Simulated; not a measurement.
# PbO3Ni, a composed functional: a self-consistent calculation at fixed positions

Program: an electronic-structure code (development build), plane waves with its own PAW datasets. The cell is a known structure type with other elements put in, at an estimated volume. It was generated, and needn't be a real material.

## Input

Lengths are in Å, energies in eV and positions fractional. Keys for the starting density, mixing and convergence are left out.

```yaml
crystal:
  lattice:
    - [2.84907, 2.852456, 0.0]
    - [2.84907, -2.852456, 0.0]
    - [0.0, 0.0, -3.999339]
  atoms:
    - { symbol: Pb, position: [0.0, 0.0, 0.0] }
    - { symbol: O, position: [0.482, 0.038, 0.5] }
    - { symbol: O, position: [0.962, 0.518, 0.5] }
    - { symbol: O, position: [0.48, 0.52, 0.0] }
    - { symbol: Ni, position: [0.469, 0.531, 0.5], spin: 2.0 }
kpoints:
  mp_grid: { grid: [5, 5, 5], shift: [0, 0, 0] }
magnetization:
  spin_polarized: true
scf:
  occupations: { method: fermi_dirac, width: 0.0306 }
hamiltonian:
  pseudopotentials: { kind: paw }
  xc: { preset: r2scan0, exx: 0.384 }
basis:
  ecutwfc: 500
```

## Result

- Free energy: -19457.7875 eV per cell, -3891.5575 eV per atom (its zero depends on the PAW datasets)
- Energy extrapolated to zero smearing: -19457.7875 eV per cell
- Valence electrons: 50
- k-points at the start of the run: 27
- Spin: collinear
- Total spin moment of the cell: about 4.0 μB

Electrons near each atom are the smooth valence density's integral over a sphere (radii in Å: Pb 1.40, O 0.95, Ni 1.38). The spheres may overlap, only waves up to 11 Å⁻¹ are summed, and the values aren't ionic charges. The spin moments are the program's own, from other spheres that don't overlap.

| Atom | Electrons | Spin moment, μB |
|---|---|---|
| Pb 1 | 11.65 | -0.03 |
| O 2 | 5.55 | 0.72 |
| O 3 | 5.55 | 0.72 |
| O 4 | 5.56 | 0.72 |
| Ni 5 | 17.86 | 1.84 |

Long-wave Fourier components of the smooth valence density, as the integral over the cell of the density times exp(-iG·r), in electrons:

| h k l | d, Å | Re | Im |
|---|---|---|---|
| 0 1 0 | 4.032 | -10.6 | 2.91 |
| 1 0 0 | 4.032 | -10.6 | -2.91 |
| 0 0 1 | 3.999 | -10.8 | 0.00 |
| 1 -1 0 | 2.853 | 15.4 | 3.14 |
| 1 1 0 | 2.849 | 15.9 | 0.00 |
| 0 1 1 | 2.839 | 15.7 | -1.46 |
| 0 1 -1 | 2.839 | 15.8 | -1.48 |
| 1 0 1 | 2.839 | 15.8 | 1.48 |
| 1 0 -1 | 2.839 | 15.7 | 1.46 |
| 1 -1 1 | 2.322 | 5.02 | -1.02 |
| 1 -1 -1 | 2.322 | 4.85 | -1.10 |
| 1 1 1 | 2.321 | 4.45 | -0.02 |
| 1 1 -1 | 2.321 | 4.45 | 0.02 |
| 0 2 0 | 2.016 | 22.7 | -6.82 |

This state isn't known to be the ground state.
